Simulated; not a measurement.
# Si2Os2Ho, a composed functional: a self-consistent calculation at fixed positions

Program: an electronic-structure code (development build), plane waves with its own PAW datasets. The cell is strained, with displaced atoms. It was generated, and needn't be a real material.

## Input

Lengths are in Å, energies in eV and positions fractional. Keys for the starting density, mixing and convergence are left out.

```yaml
crystal:
  lattice:
    - [-0.004679, 4.209515, 0.001609]
    - [4.200075, -0.004679, -0.010699]
    - [2.110236, 2.100532, -4.935356]
  atoms:
    - { symbol: Si, position: [0.377482, 0.384549, 0.229942] }
    - { symbol: Si, position: [0.604932, 0.634092, 0.763891] }
    - { symbol: Os, position: [0.751178, 0.245078, 0.495256] }
    - { symbol: Os, position: [0.223799, 0.729331, 0.508516] }
    - { symbol: Ho, position: [0.015649, 0.982345, 0.993754] }
kpoints:
  mp_grid: { grid: [5, 5, 4], shift: [0.0, 0.5, 0.0] }
magnetization:
  spin_polarized: false
scf:
  occupations: { method: fermi_dirac }
  lower_state_search: "off"
hamiltonian:
  pseudopotentials: { kind: paw }
  xc: { exchange: { slater: 0.57, b88: 0.43 }, correlation: vwn5 }
basis:
  ecutwfc: 420
```

## Result

- Free energy: -35074.6924 eV per cell, -7014.9385 eV per atom (its zero depends on the PAW datasets)
- Energy extrapolated to zero smearing: -35074.3132 eV per cell
- Valence electrons: 61
- k-points at the start of the run: 51
- Spin: not polarised

Electrons near each atom are the smooth valence density's integral over a sphere (radii in Å: Si 1.40, Os 1.40, Ho 1.40). The spheres may overlap, only waves up to 11 Å⁻¹ are summed, and the values aren't ionic charges.

| Atom | Electrons |
|---|---|
| Si 1 | 3.89 |
| Si 2 | 3.98 |
| Os 3 | 14.96 |
| Os 4 | 14.96 |
| Ho 5 | 18.97 |

Long-wave Fourier components of the smooth valence density, as its integral over the cell times exp(-iG·r), in electrons:

| h k l | d, Å | Re | Im |
|---|---|---|---|
| 0 0 1 | 4.931 | -7.83 | 1.01 |
| 1 0 0 | 3.873 | 14.8 | -1.56 |
| 0 1 1 | 3.871 | 12.8 | 2.50 |
| 1 0 1 | 3.870 | 12.0 | -1.22 |
| 0 1 0 | 3.857 | 11.9 | 1.82 |
| 1 -1 0 | 2.977 | -2.71 | -2.52 |
| 1 1 1 | 2.970 | -2.13 | -1.94 |
| 0 1 2 | 2.595 | 13.2 | 2.30 |
| 1 0 -1 | 2.592 | 10.9 | -1.82 |
| 1 0 2 | 2.590 | 13.0 | -0.17 |
| 0 1 -1 | 2.582 | 14.3 | 0.93 |
| 1 -1 -1 | 2.553 | 26.8 | -2.79 |
| 1 1 2 | 2.547 | 27.0 | 3.13 |
| 1 -1 1 | 2.544 | 26.8 | -2.24 |

This state isn't known to be the ground state.
